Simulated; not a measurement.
# Ga4Ni2Y2, PBE0: a self-consistent calculation at fixed positions

Program: an electronic-structure code (development build), plane waves with its own PAW datasets. The cell is strained, with displaced atoms. It was generated, and needn't be a real material.

## Input

Lengths are in Å, energies in eV and positions fractional. Keys for the starting density, mixing and convergence are left out.

```yaml
crystal:
  lattice:
    - [4.136419, -0.013157, 0.121031]
    - [2.084214, -4.937738, 0.084582]
    - [-0.193954, 0.031706, -6.673706]
  atoms:
    - { symbol: Ga, position: [0.378604, 0.286227, 0.953862] }
    - { symbol: Ga, position: [0.651313, 0.702775, 0.435616] }
    - { symbol: Ga, position: [0.671766, 0.67437, 0.051943] }
    - { symbol: Ga, position: [0.31934, 0.311263, 0.551694] }
    - { symbol: Ni, position: [0.746529, 0.42885, 0.739913] }
    - { symbol: Ni, position: [0.197413, 0.592825, 0.270979] }
    - { symbol: "Y", position: [0.104024, 0.874357, 0.750518] }
    - { symbol: "Y", position: [0.914181, 0.143501, 0.266278] }
kpoints:
  mp_grid: { grid: [3, 2, 2], shift: [0, 0, 0] }
magnetization:
  spin_polarized: false
scf:
  occupations: { method: methfessel_paxton, width: 0.0118 }
hamiltonian:
  pseudopotentials: { kind: paw }
  xc: pbe0
basis:
  ecutwfc: 420
```

## Result

The hybrid ran on the mesh above. Its free energy and density were then corrected to a 5×4×3 mesh, by adding the change that a PBE run showed between the two meshes.

- Free energy: -34516.3010 eV per cell, -4314.5376 eV per atom (its zero depends on the PAW datasets)
- Valence electrons: 110
- k-points at the start of the run: 8
- Spin: not polarised

Electrons near each atom are the smooth valence density's integral over a sphere (radii in Å: Ga 1.40, Ni 1.38, Y 1.40). The spheres may overlap, only waves up to 11 Å⁻¹ are summed, and the values aren't ionic charges.

| Atom | Electrons |
|---|---|
| Ga 1 | 12.14 |
| Ga 2 | 12.30 |
| Ga 3 | 12.21 |
| Ga 4 | 12.31 |
| Ni 5 | 17.96 |
| Ni 6 | 18.01 |
| Y 7 | 8.89 |
| Y 8 | 8.93 |

Long-wave Fourier components of the smooth valence density, as its integral over the cell times exp(-iG·r), in electrons:

| h k l | d, Å | Re | Im |
|---|---|---|---|
| 0 0 1 | 6.665 | -3.77 | -1.16 |
| 0 1 0 | 4.931 | -32.6 | 0.69 |
| 0 1 -1 | 3.982 | -15.6 | -1.35 |
| 0 1 1 | 3.946 | 19.4 | -0.78 |
| 1 1 0 | 3.818 | -0.80 | -0.57 |
| 1 0 0 | 3.802 | -6.99 | 1.18 |
| 1 1 -1 | 3.398 | -13.4 | -3.89 |
| 1 0 -1 | 3.376 | 7.78 | 8.34 |
| 0 0 2 | 3.333 | -9.78 | 3.76 |
| 1 1 1 | 3.234 | 13.9 | 3.78 |
| 1 0 1 | 3.234 | -13.9 | -1.62 |
| 0 1 -2 | 2.773 | 10.5 | -3.42 |
| 0 1 2 | 2.749 | 3.60 | -1.96 |
| 1 1 -2 | 2.585 | -28.4 | -0.15 |

This state isn't known to be the ground state.
